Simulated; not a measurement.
# Si4Ru2Pr2, PBE: a self-consistent calculation at fixed positions

Program: an electronic-structure code (development build), plane waves with its own PAW datasets. The cell matches entry 1533079 of the Crystallography Open Database, at 0.976 times its volume per atom.

## Input

Lengths are in Å, energies in eV and positions fractional. Keys for the starting density, mixing and convergence are left out.

```yaml
crystal:
  lattice:
    - [4.434556, 0.0, 0.0]
    - [0.0, 4.022938, 0.0]
    - [-1.745029, 0.0, 8.016855]
  atoms:
    - { symbol: Si, position: [0.0336, 0.25, 0.0899] }
    - { symbol: Si, position: [0.9664, 0.75, 0.9101] }
    - { symbol: Ru, position: [0.1179, 0.25, 0.3877] }
    - { symbol: Ru, position: [0.8821, 0.75, 0.6123] }
    - { symbol: Pr, position: [0.4122, 0.25, 0.7988] }
    - { symbol: Pr, position: [0.5878, 0.75, 0.2012] }
    - { symbol: Si, position: [0.6697, 0.25, 0.4926] }
    - { symbol: Si, position: [0.3303, 0.75, 0.5074] }
kpoints:
  mp_grid: { grid: [4, 5, 3], shift: [0.0, 0.0, 0.5] }
magnetization:
  spin_polarized: false
scf:
  occupations: { method: fermi_dirac }
  lower_state_search: "off"
hamiltonian:
  pseudopotentials: { kind: paw }
  xc: pbe
basis:
  ecutwfc: 420
```

## Result

- Free energy: -28175.4176 eV per cell, -3521.9272 eV per atom (its zero depends on the PAW datasets)
- Energy extrapolated to zero smearing: -28175.0224 eV per cell
- Valence electrons: 74
- k-points at the start of the run: 21
- Spin: not polarised

Electrons near each atom are the smooth valence density's integral over a sphere (radii in Å: Si 1.40, Ru 1.40, Pr 1.40). The spheres may overlap, only waves up to 11 Å⁻¹ are summed, and the values aren't ionic charges.

| Atom | Electrons |
|---|---|
| Si 1 | 3.53 |
| Si 2 | 3.53 |
| Ru 3 | 15.60 |
| Ru 4 | 15.60 |
| Pr 5 | 10.46 |
| Pr 6 | 10.46 |
| Si 7 | 4.14 |
| Si 8 | 4.14 |

Long-wave Fourier components of the smooth valence density, as its integral over the cell times exp(-iG·r), in electrons:

| h k l | d, Å | Re | Im |
|---|---|---|---|
| 0 0 1 | 8.017 | -16.8 | 0.00 |
| 1 0 0 | 4.333 | 6.30 | 0.00 |
| 1 0 -1 | 4.204 | -9.54 | 0.00 |
| 0 0 2 | 4.008 | -3.41 | 0.00 |
| 0 1 1 | 3.596 | -3.15 | 0.00 |
| 0 1 -1 | 3.596 | 3.15 | 0.00 |
| 1 0 1 | 3.512 | -14.8 | 0.00 |
| 1 0 -2 | 3.315 | -6.02 | 0.00 |
| 1 1 0 | 2.948 | -17.1 | 0.00 |
| 1 -1 0 | 2.948 | 17.1 | 0.00 |
| 1 1 -1 | 2.907 | 24.5 | 0.00 |
| 1 -1 -1 | 2.907 | -24.5 | 0.00 |
| 0 1 2 | 2.840 | 22.5 | 0.00 |
| 0 1 -2 | 2.840 | -22.5 | 0.00 |

This state isn't known to be the ground state.
